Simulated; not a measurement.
# Ti2N2Br2, a composed functional: a self-consistent calculation at fixed positions

Program: an electronic-structure code (development build), plane waves with its own PAW datasets. The cell is strained, with displaced atoms. It was generated, and needn't be a real material.

## Input

Lengths are in Å, energies in eV and positions fractional. Keys for the starting density, mixing and convergence are left out.

```yaml
crystal:
  lattice:
    - [3.899511, 0.020669, 0.007577]
    - [0.017627, 3.330611, -0.015234]
    - [0.016076, -0.0379, 8.397775]
  atoms:
    - { symbol: Ti, position: [0.005787, 0.479032, 0.083771], spin: 1.0 }
    - { symbol: Ti, position: [0.494148, 0.995371, 0.915831], spin: 1.0 }
    - { symbol: "N", position: [0.002586, 0.99945, 0.943967] }
    - { symbol: "N", position: [0.505079, 0.502949, 0.050823] }
    - { symbol: Br, position: [0.021617, 0.975539, 0.333746] }
    - { symbol: Br, position: [0.502185, 0.484437, 0.668189] }
kpoints:
  mp_grid: { grid: [3, 3, 1], shift: [0, 0, 0] }
magnetization:
  spin_polarized: true
scf:
  occupations: { method: fermi_dirac }
hamiltonian:
  pseudopotentials: { kind: paw }
  xc:
    exchange: pbe
    correlation: pbe
    exx: { coeff: 0.27, omega: 0.32 }
basis:
  ecutwfc: 420
```

## Result

The hybrid ran on the mesh above. Its free energy and density were then corrected to a 5×5×2 mesh, by adding the change that a PBE run showed between the two meshes.

- Free energy: -11344.7183 eV per cell, -1890.7864 eV per atom (its zero depends on the PAW datasets)
- Valence electrons: 48
- k-points at the start of the run: 5
- Spin: collinear, with every site's spin moment under 0.01 μB

Electrons near each atom are the smooth valence density's integral over a sphere (radii in Å: Ti 1.40, N 1.02, Br 1.40). The spheres may overlap, only waves up to 11 Å⁻¹ are summed, and the values aren't ionic charges.

| Atom | Electrons |
|---|---|
| Ti 1 | 11.50 |
| Ti 2 | 11.57 |
| N 3 | 5.06 |
| N 4 | 5.08 |
| Br 5 | 6.09 |
| Br 6 | 6.10 |

Long-wave Fourier components of the smooth valence density, as the integral over the cell of the density times exp(-iG·r), in electrons:

| h k l | d, Å | Re | Im |
|---|---|---|---|
| 0 0 1 | 8.398 | 21.8 | 0.22 |
| 0 0 2 | 4.199 | 10.7 | 0.30 |
| 1 0 0 | 3.899 | -0.04 | -1.07 |
| 1 0 1 | 3.542 | -0.47 | -12.1 |
| 1 0 -1 | 3.531 | 0.35 | 11.5 |
| 0 1 0 | 3.330 | 0.04 | -0.52 |
| 0 1 -1 | 3.106 | -0.12 | -5.03 |
| 0 1 1 | 3.086 | 0.09 | 3.70 |
| 1 0 2 | 2.863 | 0.39 | -3.48 |
| 1 0 -2 | 2.852 | -0.47 | 3.40 |
| 0 0 3 | 2.799 | 8.53 | 0.09 |
| 0 1 -2 | 2.621 | 1.23 | -18.8 |
| 0 1 2 | 2.598 | -1.36 | 17.9 |
| 1 1 0 | 2.546 | -2.43 | -0.99 |

This state isn't known to be the ground state. A hybrid can settle in a wrong state on a partly filled d or f shell, so these values are doubtful.
